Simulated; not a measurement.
# Au8Ir4, PBEsol: a self-consistent calculation at fixed positions

Program: an electronic-structure code (development build), plane waves with its own PAW datasets. The cell is a known structure type with other elements put in, at an estimated volume. It was generated, and needn't be a real material.

## Input

Lengths are in Å, energies in eV and positions fractional. Keys for the starting density, mixing and convergence are left out.

```yaml
crystal:
  lattice:
    - [11.71471015, 0.0, 0.0]
    - [0.0, 3.52622191, 0.0]
    - [0.0, 0.0, 4.79240522]
  atoms:
    - { symbol: Au, position: [0.3081, 0.25, 0.1998] }
    - { symbol: Au, position: [0.1919, 0.75, 0.6998] }
    - { symbol: Au, position: [0.8081, 0.25, 0.3002] }
    - { symbol: Au, position: [0.6919, 0.75, 0.8002] }
    - { symbol: Ir, position: [0.1346, 0.25, 0.978] }
    - { symbol: Ir, position: [0.3654, 0.75, 0.478] }
    - { symbol: Ir, position: [0.6346, 0.25, 0.522] }
    - { symbol: Ir, position: [0.8654, 0.75, 0.022] }
    - { symbol: Au, position: [0.9484, 0.25, 0.7712] }
    - { symbol: Au, position: [0.5516, 0.75, 0.2712] }
    - { symbol: Au, position: [0.4484, 0.25, 0.7288] }
    - { symbol: Au, position: [0.0516, 0.75, 0.2288] }
kpoints:
  mp_grid: { grid: [2, 5, 4], shift: [0.5, 0.0, 0.0] }
magnetization:
  spin_polarized: false
scf:
  occupations: { method: fermi_dirac }
  lower_state_search: "off"
hamiltonian:
  pseudopotentials: { kind: paw }
  xc: pbesol
basis:
  ecutwfc: 420
```

## Result

- Free energy: -151229.3713 eV per cell, -12602.4476 eV per atom (its zero depends on the PAW datasets)
- Energy extrapolated to zero smearing: -151229.1792 eV per cell
- Valence electrons: 220
- k-points at the start of the run: 9
- Spin: not polarised

Electrons near each atom are the smooth valence density's integral over a sphere (radii in Å: Au 1.40, Ir 1.40). The spheres may overlap, only waves up to 11 Å⁻¹ are summed, and the values aren't ionic charges.

| Atom | Electrons |
|---|---|
| Au 1 | 18.54 |
| Au 2 | 18.54 |
| Au 3 | 18.54 |
| Au 4 | 18.54 |
| Ir 5 | 17.10 |
| Ir 6 | 17.10 |
| Ir 7 | 17.10 |
| Ir 8 | 17.10 |
| Au 9 | 18.39 |
| Au 10 | 18.39 |
| Au 11 | 18.39 |
| Au 12 | 18.39 |

Long-wave Fourier components of the smooth valence density, as its integral over the cell times exp(-iG·r), in electrons:

| h k l | d, Å | Re | Im |
|---|---|---|---|
| 2 0 0 | 5.857 | -3.59 | 0.00 |
| 1 0 1 | 4.436 | 35.4 | 0.00 |
| 1 0 -1 | 4.436 | 35.4 | 0.00 |
| 2 0 1 | 3.709 | 8.37 | 0.00 |
| 2 0 -1 | 3.709 | -8.37 | 0.00 |
| 3 0 1 | 3.027 | -16.1 | 0.00 |
| 3 0 -1 | 3.027 | -16.1 | 0.00 |
| 2 1 0 | 3.021 | 19.8 | 0.00 |
| 2 -1 0 | 3.021 | -19.8 | 0.00 |
| 4 0 0 | 2.929 | -20.4 | 0.00 |
| 0 1 1 | 2.840 | 7.02 | 0.00 |
| 0 1 -1 | 2.840 | -7.02 | 0.00 |
| 1 1 1 | 2.760 | -37.6 | 0.00 |
| 1 1 -1 | 2.760 | -37.6 | 0.00 |

This state isn't known to be the ground state.
